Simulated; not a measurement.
# ThGe, a composed functional: a self-consistent calculation at fixed positions

Program: an electronic-structure code (development build), plane waves with its own PAW datasets. The cell is strained, with displaced atoms. It was generated, and needn't be a real material.

## Input

Lengths are in Å, energies in eV and positions fractional. Keys for the starting density, mixing and convergence are left out.

```yaml
crystal:
  lattice:
    - [0.042782, 3.086084, 3.151427]
    - [2.959255, 0.172637, 3.021573]
    - [3.089408, 3.086382, 0.042483]
  atoms:
    - { symbol: Th, position: [0.916624, 0.031082, 0.094974] }
    - { symbol: Ge, position: [0.482813, 0.553506, 0.523563] }
kpoints:
  mp_grid: { grid: [3, 4, 3], shift: [0, 0, 0] }
magnetization:
  spin_polarized: false
scf:
  occupations: { method: fermi_dirac, width: 0.0132 }
hamiltonian:
  pseudopotentials: { kind: paw }
  xc: { preset: r2scan0, exx: 0.14 }
basis:
  ecutwfc: 500
```

## Result

The hybrid ran on the mesh above. Its free energy and density were then corrected to a 5×5×5 mesh, by adding the change that an r2SCAN run showed between the two meshes.

- Free energy: -17546.6501 eV per cell, -8773.3250 eV per atom (its zero depends on the PAW datasets)
- Valence electrons: 26
- k-points at the start of the run: 19
- Spin: not polarised

Electrons near each atom are the smooth valence density's integral over a sphere (radii in Å: Th 1.40, Ge 1.40). The spheres may overlap, only waves up to 11 Å⁻¹ are summed, and the values aren't ionic charges.

| Atom | Electrons |
|---|---|
| Th 1 | 8.47 |
| Ge 2 | 13.28 |

Long-wave Fourier components of the smooth valence density, as its integral over the cell times exp(-iG·r), in electrons:

| h k l | d, Å | Re | Im |
|---|---|---|---|
| 1 1 1 | 3.588 | -5.06 | 2.60 |
| 0 0 1 | 3.522 | -6.44 | -1.26 |
| 1 0 0 | 3.517 | -6.30 | 1.38 |
| 0 1 0 | 3.323 | -5.30 | 2.54 |
| 1 1 0 | 3.060 | 13.3 | -1.04 |
| 0 1 1 | 2.998 | 11.3 | -7.14 |
| 1 0 1 | 2.992 | 13.4 | -0.66 |
| 2 1 1 | 2.204 | 9.08 | -1.66 |
| 1 1 2 | 2.183 | 7.70 | -5.05 |
| 1 0 -1 | 2.176 | 8.14 | 3.34 |
| 1 2 1 | 2.109 | 6.89 | -5.51 |
| 0 1 -1 | 2.080 | 8.50 | -0.89 |
| 1 -1 0 | 2.058 | 7.59 | 3.99 |
| 2 1 0 | 1.874 | -6.27 | 1.41 |

This state isn't known to be the ground state.
